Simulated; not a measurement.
# B2Ru3Er, r2SCAN: a self-consistent calculation at fixed positions

Program: an electronic-structure code (development build), plane waves with its own PAW datasets. The cell matches entry 1510672 of the Crystallography Open Database, at 0.992 times its volume per atom.

## Input

Lengths are in Å, energies in eV and positions fractional. Keys for the starting density, mixing and convergence are left out.

```yaml
crystal:
  lattice:
    - [5.45281429, 0.0, 0.0]
    - [-2.72640714, 4.72227481, 0.0]
    - [0.0, 0.0, 3.00917152]
  atoms:
    - { symbol: B, position: [0.3333, 0.6667, 0.0] }
    - { symbol: B, position: [0.6666, 0.3333, 0.0] }
    - { symbol: Ru, position: [0.5, 0.0, 0.5] }
    - { symbol: Ru, position: [0.5, 0.5, 0.5] }
    - { symbol: Ru, position: [0.0, 0.5, 0.5] }
    - { symbol: Er, position: [0.0, 0.0, 0.0] }
kpoints:
  mp_grid: { grid: [4, 4, 6], shift: [0.0, 0.0, 0.5] }
magnetization:
  spin_polarized: false
scf:
  occupations: { method: fermi_dirac }
  lower_state_search: standard
hamiltonian:
  pseudopotentials: { kind: paw }
  xc: r2scan
basis:
  ecutwfc: 500
```

## Result

- Free energy: -30084.6426 eV per cell, -5014.1071 eV per atom (its zero depends on the PAW datasets)
- Energy extrapolated to zero smearing: -30084.4355 eV per cell
- Valence electrons: 76
- k-points at the start of the run: 21
- Spin: not polarised

Electrons near each atom are the smooth valence density's integral over a sphere (radii in Å: B 1.15, Ru 1.40, Er 1.40). The spheres may overlap, only waves up to 11 Å⁻¹ are summed, and the values aren't ionic charges.

| Atom | Electrons |
|---|---|
| B 1 | 3.21 |
| B 2 | 3.21 |
| Ru 3 | 15.57 |
| Ru 4 | 15.57 |
| Ru 5 | 15.57 |
| Er 6 | 20.06 |

Long-wave Fourier components of the smooth valence density, as its integral over the cell times exp(-iG·r), in electrons:

| h k l | d, Å | Re | Im |
|---|---|---|---|
| 1 0 0 | 4.722 | 3.04 | 0.00 |
| 1 -1 0 | 4.722 | 3.04 | 0.00 |
| 0 1 0 | 4.722 | 3.04 | 0.00 |
| 0 0 1 | 3.009 | -11.7 | 0.00 |
| 2 -1 0 | 2.726 | 6.94 | 0.00 |
| 1 1 0 | 2.726 | 6.94 | 0.00 |
| 1 -2 0 | 2.726 | 6.94 | 0.00 |
| 1 0 1 | 2.538 | 19.9 | 0.00 |
| 1 0 -1 | 2.538 | 19.9 | 0.00 |
| 1 -1 1 | 2.538 | 19.9 | 0.00 |
| 1 -1 -1 | 2.538 | 19.9 | 0.00 |
| 0 1 1 | 2.538 | 19.9 | 0.00 |
| 0 1 -1 | 2.538 | 19.9 | 0.00 |
| 2 0 0 | 2.361 | 33.3 | 0.00 |

This state isn't known to be the ground state.
